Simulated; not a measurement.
# GeAu2S4K, PBE: a self-consistent calculation at fixed positions

Program: an electronic-structure code (development build), plane waves with its own PAW datasets. The cell is disordered. It was generated, and needn't be a real material.

## Input

Lengths are in Å, energies in eV and positions fractional. Keys for the starting density, mixing and convergence are left out.

```yaml
crystal:
  lattice:
    - [5.182483, 0.539034, -0.874476]
    - [0.971396, 5.900641, 0.61476]
    - [-0.215728, -0.270281, 6.758064]
  atoms:
    - { symbol: Ge, position: [0.908707, 0.405432, 0.285303] }
    - { symbol: Au, position: [0.330698, 0.963835, 0.311666] }
    - { symbol: Au, position: [0.327598, 0.542123, 0.563429] }
    - { symbol: S, position: [0.793132, 0.003952, 0.188676] }
    - { symbol: S, position: [0.792025, 0.70207, 0.59014] }
    - { symbol: S, position: [0.989271, 0.673155, 0.979395] }
    - { symbol: S, position: [0.713814, 0.149655, 0.531067] }
    - { symbol: K, position: [0.307907, 0.031637, 0.8081] }
kpoints:
  mp_grid: { grid: [4, 3, 3], shift: [0.5, 0.5, 0.5] }
magnetization:
  spin_polarized: false
scf:
  occupations: { method: fermi_dirac }
  lower_state_search: "off"
hamiltonian:
  pseudopotentials: { kind: paw }
  xc: pbe
basis:
  ecutwfc: 420
```

## Result

- Free energy: -35737.7839 eV per cell, -4467.2230 eV per atom (its zero depends on the PAW datasets)
- Energy extrapolated to zero smearing: -35737.7029 eV per cell
- Valence electrons: 85
- k-points at the start of the run: 18
- Spin: not polarised

Electrons near each atom are the smooth valence density's integral over a sphere (radii in Å: Ge 1.40, Au 1.40, S 1.32, K 1.40). The spheres may overlap, only waves up to 11 Å⁻¹ are summed, and the values aren't ionic charges.

| Atom | Electrons |
|---|---|
| Ge 1 | 12.46 |
| Au 2 | 17.67 |
| Au 3 | 17.65 |
| S 4 | 5.05 |
| S 5 | 5.03 |
| S 6 | 5.02 |
| S 7 | 5.10 |
| K 8 | 7.84 |

Long-wave Fourier components of the smooth valence density, as its integral over the cell times exp(-iG·r), in electrons:

| h k l | d, Å | Re | Im |
|---|---|---|---|
| 0 0 1 | 6.588 | -24.5 | -14.6 |
| 0 1 0 | 5.797 | 1.09 | 4.54 |
| 1 0 0 | 4.999 | -1.80 | -14.7 |
| 0 1 1 | 4.615 | 5.18 | -8.71 |
| 1 0 -1 | 4.490 | 5.37 | 15.9 |
| 1 1 0 | 4.390 | -4.12 | -9.15 |
| 0 1 -1 | 4.129 | 15.4 | 7.28 |
| 1 1 -1 | 3.854 | 10.6 | -7.94 |
| 1 0 1 | 3.615 | 14.1 | 0.80 |
| 1 1 1 | 3.481 | -25.9 | 3.54 |
| 1 -1 0 | 3.378 | -17.6 | -2.58 |
| 1 -1 -1 | 3.308 | 6.75 | -29.1 |
| 0 0 2 | 3.294 | -8.47 | 2.66 |
| 1 0 -2 | 3.082 | -9.68 | -1.30 |

This state isn't known to be the ground state.
